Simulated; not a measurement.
# Cs2ReCl4, r2SCAN with spin-orbit coupling: a self-consistent calculation at fixed positions

Program: an electronic-structure code (development build), plane waves with its own PAW datasets. The cell is a known structure type with other elements put in, then strained and with its atoms displaced. It was generated, and needn't be a real material.

## Input

Lengths are in Å, energies in eV and positions fractional. Keys for the starting density, mixing and convergence are left out.

```yaml
crystal:
  lattice:
    - [7.635987, 0.0097, 0.046826]
    - [0.0097, 7.675556, 0.042636]
    - [0.029546, 0.026902, 4.817694]
  atoms:
    - { symbol: Cs, position: [0.000172, 0.500056, 0.50673] }
    - { symbol: Cs, position: [0.502966, 0.004621, 0.49798] }
    - { symbol: Re, position: [0.997969, 0.999216, 0.016563], spin: 2, spin_axis: [0.00613, 0.00558, 0.99997] }
    - { symbol: Cl, position: [0.212512, 0.22564, 0.004494] }
    - { symbol: Cl, position: [0.76814, 0.213118, 0.006107] }
    - { symbol: Cl, position: [0.777963, 0.77957, 0.001115] }
    - { symbol: Cl, position: [0.218122, 0.786454, 0.964917] }
kpoints:
  mp_grid: { grid: [3, 3, 4], shift: [0.5, 0.5, 0.0] }
magnetization:
  noncollinear: true
  spin_orbit: true
scf:
  occupations: { method: cold, width: 0.0101 }
hamiltonian:
  pseudopotentials: { kind: paw_fr }
  xc: r2scan
basis:
  ecutwfc: 500
```

## Result

- Free energy: -26544.4853 eV per cell, -3792.0693 eV per atom (its zero depends on the PAW datasets)
- Energy extrapolated to zero smearing: -26544.4853 eV per cell
- Valence electrons: 61
- k-points at the start of the run: 36
- Spin: spinor wavefunctions
- Total spin moment of the cell: about (0.0, 0.0, 2.9) μB

Electrons near each atom are the smooth valence density's integral over a sphere (radii in Å: Cs 1.40, Re 1.40, Cl 1.28). The spheres may overlap, only waves up to 11 Å⁻¹ are summed, and the values aren't ionic charges. The spin moments are the program's own, under a smooth weight round each atom that overlaps its neighbours', so an atom can show some of a neighbour's spin and they needn't add up to the total.

| Atom | Electrons | Spin moment (x, y, z), μB |
|---|---|---|
| Cs 1 | 6.68 | 0.00, 0.00, 0.00 |
| Cs 2 | 6.68 | 0.00, 0.00, 0.00 |
| Re 3 | 13.42 | 0.01, 0.01, 1.83 |
| Cl 4 | 6.27 | 0.00, 0.00, 0.08 |
| Cl 5 | 6.27 | 0.00, 0.00, 0.08 |
| Cl 6 | 6.27 | 0.00, 0.00, 0.08 |
| Cl 7 | 6.29 | 0.00, 0.00, 0.09 |

Long-wave Fourier components of the smooth valence density, as its integral over the cell times exp(-iG·r), in electrons:

| h k l | d, Å | Re | Im |
|---|---|---|---|
| 0 1 0 | 7.675 | 18.7 | -0.18 |
| 1 0 0 | 7.636 | 18.2 | 0.47 |
| 1 1 0 | 5.420 | 0.73 | 0.88 |
| 1 -1 0 | 5.407 | 0.82 | 0.12 |
| 0 0 1 | 4.817 | 21.8 | -0.25 |
| 0 1 1 | 4.101 | 12.8 | -1.12 |
| 1 0 1 | 4.097 | 14.9 | -0.36 |
| 0 1 -1 | 4.060 | 15.3 | 1.21 |
| 1 0 -1 | 4.052 | 12.5 | 0.95 |
| 0 2 0 | 3.838 | 1.97 | 0.11 |
| 2 0 0 | 3.818 | 1.74 | -1.19 |
| 1 1 1 | 3.631 | 18.3 | 0.06 |
| 1 -1 1 | 3.598 | 18.8 | -1.76 |
| 1 -1 -1 | 3.595 | 17.8 | 2.20 |

This state isn't known to be the ground state.
